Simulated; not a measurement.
# MgSi2Re2, r2SCAN: a self-consistent calculation at fixed positions

Program: an electronic-structure code (development build), plane waves with its own PAW datasets. The cell is a known structure type with other elements put in, at an estimated volume. It was generated, and needn't be a real material.

## Input

Lengths are in Å, energies in eV and positions fractional. Keys for the starting density, mixing and convergence are left out.

```yaml
crystal:
  lattice:
    - [0.0, 3.942149, 0.0]
    - [3.942149, 0.0, 0.0]
    - [1.971075, 1.971075, -4.626594]
  atoms:
    - { symbol: Mg, position: [0.0, 0.0, 0.0] }
    - { symbol: Si, position: [0.39, 0.39, 0.22] }
    - { symbol: Si, position: [0.61, 0.61, 0.78] }
    - { symbol: Re, position: [0.75, 0.25, 0.5] }
    - { symbol: Re, position: [0.25, 0.75, 0.5] }
kpoints:
  mp_grid: { grid: [5, 5, 4], shift: [0.5, 0.5, 0.0] }
magnetization:
  spin_polarized: false
scf:
  occupations: { method: fermi_dirac }
  lower_state_search: "off"
hamiltonian:
  pseudopotentials: { kind: paw }
  xc: r2scan
basis:
  ecutwfc: 500
```

## Result

- Free energy: -24965.4172 eV per cell, -4993.0834 eV per atom (its zero depends on the PAW datasets)
- Energy extrapolated to zero smearing: -24965.3587 eV per cell
- Valence electrons: 48
- k-points at the start of the run: 33
- Spin: not polarised

Electrons near each atom are the smooth valence density's integral over a sphere (radii in Å: Mg 1.40, Si 1.40, Re 1.40). The spheres may overlap, only waves up to 11 Å⁻¹ are summed, and the values aren't ionic charges.

| Atom | Electrons |
|---|---|
| Mg 1 | 9.01 |
| Si 2 | 4.65 |
| Si 3 | 4.65 |
| Re 4 | 14.19 |
| Re 5 | 14.19 |

Long-wave Fourier components of the smooth valence density, as its integral over the cell times exp(-iG·r), in electrons:

| h k l | d, Å | Re | Im |
|---|---|---|---|
| 0 0 1 | 4.627 | -13.9 | 0.00 |
| 0 1 0 | 3.627 | 4.96 | 0.00 |
| 0 1 1 | 3.627 | 4.96 | 0.00 |
| 1 0 0 | 3.627 | 4.96 | 0.00 |
| 1 0 1 | 3.627 | 4.96 | 0.00 |
| 1 1 1 | 2.788 | -6.56 | 0.00 |
| 1 -1 0 | 2.788 | -6.56 | 0.00 |
| 0 1 2 | 2.429 | 6.88 | 0.00 |
| 1 0 2 | 2.429 | 6.88 | 0.00 |
| 0 1 -1 | 2.429 | 6.88 | 0.00 |
| 1 0 -1 | 2.429 | 6.88 | 0.00 |
| 1 1 0 | 2.388 | 18.8 | 0.00 |
| 1 1 2 | 2.388 | 18.8 | 0.00 |
| 1 -1 1 | 2.388 | 18.8 | 0.00 |

This state isn't known to be the ground state.
